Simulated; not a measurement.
# Tb2Al4Si4, PBE: a self-consistent calculation at fixed positions

Program: an electronic-structure code (development build), plane waves with its own PAW datasets. The cell is strained, with displaced atoms. It was generated, and needn't be a real material.

## Input

Lengths are in Å, energies in eV and positions fractional. Keys for the starting density, mixing and convergence are left out.

```yaml
crystal:
  lattice:
    - [6.291946, 3.612682, 0.097199]
    - [-2.143533, 3.692734, -0.052921]
    - [0.118331, -0.028017, 6.674048]
  atoms:
    - { symbol: Tb, position: [0.996177, 0.000575, 0.998434], spin: 6.0 }
    - { symbol: Tb, position: [0.504028, 0.509587, 0.00948], spin: 6.0 }
    - { symbol: Al, position: [0.171543, 0.503279, 0.645912] }
    - { symbol: Al, position: [0.665876, 0.994427, 0.643587] }
    - { symbol: Al, position: [0.330712, 0.011503, 0.355287] }
    - { symbol: Al, position: [0.837646, 0.500441, 0.351419] }
    - { symbol: Si, position: [0.167155, 0.496462, 0.256829] }
    - { symbol: Si, position: [0.673905, 0.992933, 0.26268] }
    - { symbol: Si, position: [0.3316, 0.008736, 0.740079] }
    - { symbol: Si, position: [0.835573, 0.517643, 0.743847] }
kpoints:
  mp_grid: { grid: [3, 4, 3], shift: [0.0, 0.5, 0.5] }
magnetization:
  spin_polarized: true
scf:
  occupations: { method: fermi_dirac }
hamiltonian:
  pseudopotentials: { kind: paw }
  xc: pbe
basis:
  ecutwfc: 420
```

## Result

- Free energy: -24584.5181 eV per cell, -2458.4518 eV per atom (its zero depends on the PAW datasets)
- Energy extrapolated to zero smearing: -24584.2928 eV per cell
- Valence electrons: 66
- k-points at the start of the run: 18
- Spin: collinear
- Total spin moment of the cell: about 11.4 μB

Electrons near each atom are the smooth valence density's integral over a sphere (radii in Å: Tb 1.40, Al 1.40, Si 1.40). The spheres may overlap, only waves up to 11 Å⁻¹ are summed, and the values aren't ionic charges. The spin moments are the program's own, from other spheres that don't overlap.

| Atom | Electrons | Spin moment, μB |
|---|---|---|
| Tb 1 | 16.79 | 5.74 |
| Tb 2 | 16.78 | 5.74 |
| Al 3 | 2.13 | -0.01 |
| Al 4 | 2.13 | -0.01 |
| Al 5 | 2.12 | -0.01 |
| Al 6 | 2.15 | -0.01 |
| Si 7 | 3.49 | -0.02 |
| Si 8 | 3.50 | -0.02 |
| Si 9 | 3.48 | -0.02 |
| Si 10 | 3.47 | -0.02 |

Long-wave Fourier components of the smooth valence density, as its integral over the cell times exp(-iG·r), in electrons:

| h k l | d, Å | Re | Im |
|---|---|---|---|
| 1 0 0 | 7.253 | 0.22 | 0.79 |
| 0 0 1 | 6.671 | 27.5 | -0.86 |
| 1 0 1 | 4.976 | 0.24 | 1.71 |
| 1 0 -1 | 4.846 | -0.01 | -0.15 |
| 0 1 0 | 4.269 | 0.04 | 0.98 |
| 1 -1 0 | 3.686 | 21.5 | 0.79 |
| 1 1 0 | 3.672 | 20.6 | -0.66 |
| 0 1 -1 | 3.637 | 0.02 | -0.19 |
| 2 0 0 | 3.627 | 20.8 | 0.10 |
| 0 1 1 | 3.556 | -0.20 | 1.66 |
| 0 0 2 | 3.335 | 18.3 | -1.19 |
| 1 -1 1 | 3.275 | 28.7 | 0.17 |
| 1 1 -1 | 3.228 | 22.5 | -0.12 |
| 2 0 1 | 3.222 | 22.3 | -0.52 |

This state isn't known to be the ground state. An open f shell has many self-consistent states, and a run often ends in a higher one.
